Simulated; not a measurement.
# CrS2Zr, a composed functional +U: a self-consistent calculation at fixed positions

Program: an electronic-structure code (development build), plane waves with its own PAW datasets. The cell is a known structure type with other elements put in, at an estimated volume. It was generated, and needn't be a real material.

## Input

Lengths are in Å, energies in eV and positions fractional. Keys for the starting density, mixing and convergence are left out.

```yaml
crystal:
  lattice:
    - [1.790141, 3.100611, 0.0]
    - [-1.790141, 3.100611, 0.0]
    - [0.0, 0.0, 6.236486]
  atoms:
    - { symbol: Cr, position: [0.0, 0.0, 0.0] }
    - { symbol: S, position: [0.3333, 0.3334, 0.2247] }
    - { symbol: S, position: [0.6667, 0.6666, 0.7753] }
    - { symbol: Zr, position: [0.0, 0.0, 0.5] }
kpoints:
  mp_grid: { grid: [6, 6, 3], shift: [0.0, 0.0, 0.5] }
magnetization:
  spin_polarized: false
scf:
  occupations: { method: methfessel_paxton, width: 0.1 }
  lower_state_search: "off"
hamiltonian:
  pseudopotentials: { kind: paw }
  xc: { exchange: { pbe: 0.8, rpbe: 0.2 }, correlation: pbe }
  hubbard:
    projectors: all-electron-ortho-atomic
    sites: [{ species: Zr, l: d, u_eff: 6.15 }]
basis:
  ecutwfc: 420
```

## Result

- Free energy: -9366.0330 eV per cell, -2341.5083 eV per atom (its zero depends on the PAW datasets)
- Energy extrapolated to zero smearing: -9366.0332 eV per cell
- Valence electrons: 38
- k-points at the start of the run: 34
- Spin: not polarised

Electrons near each atom are the smooth valence density's integral over a sphere (radii in Å: Cr 1.40, S 1.32, Zr 1.40). The spheres may overlap, only waves up to 11 Å⁻¹ are summed, and the values aren't ionic charges.

| Atom | Electrons |
|---|---|
| Cr 1 | 13.33 |
| S 2 | 5.54 |
| S 3 | 5.54 |
| Zr 4 | 9.92 |

Eigenvalues of the Hubbard occupation matrices (for one spin):

- Zr 4 4d: 0.24 0.24 0.31 0.35 0.35

Long-wave Fourier components of the smooth valence density, as its integral over the cell times exp(-iG·r), in electrons:

| h k l | d, Å | Re | Im |
|---|---|---|---|
| 0 0 1 | 6.237 | 4.32 | 0.00 |
| 0 0 2 | 3.118 | 10.3 | 0.00 |
| 0 1 0 | 3.101 | 12.9 | 0.00 |
| 1 0 0 | 3.101 | 12.9 | 0.00 |
| 1 1 0 | 3.101 | 12.9 | 0.00 |
| 0 1 1 | 2.776 | -0.62 | 0.00 |
| 0 1 -1 | 2.776 | 7.10 | 0.00 |
| 1 0 1 | 2.776 | -0.62 | 0.00 |
| 1 0 -1 | 2.776 | 7.10 | 0.00 |
| 1 1 1 | 2.776 | 7.10 | 0.00 |
| 1 1 -1 | 2.776 | -0.62 | 0.00 |
| 0 1 2 | 2.199 | 11.6 | 0.00 |
| 0 1 -2 | 2.199 | 12.8 | 0.00 |
| 1 0 2 | 2.199 | 11.6 | 0.00 |

A later search on this cell and these settings reached a lower state, so the state above isn't the ground state.
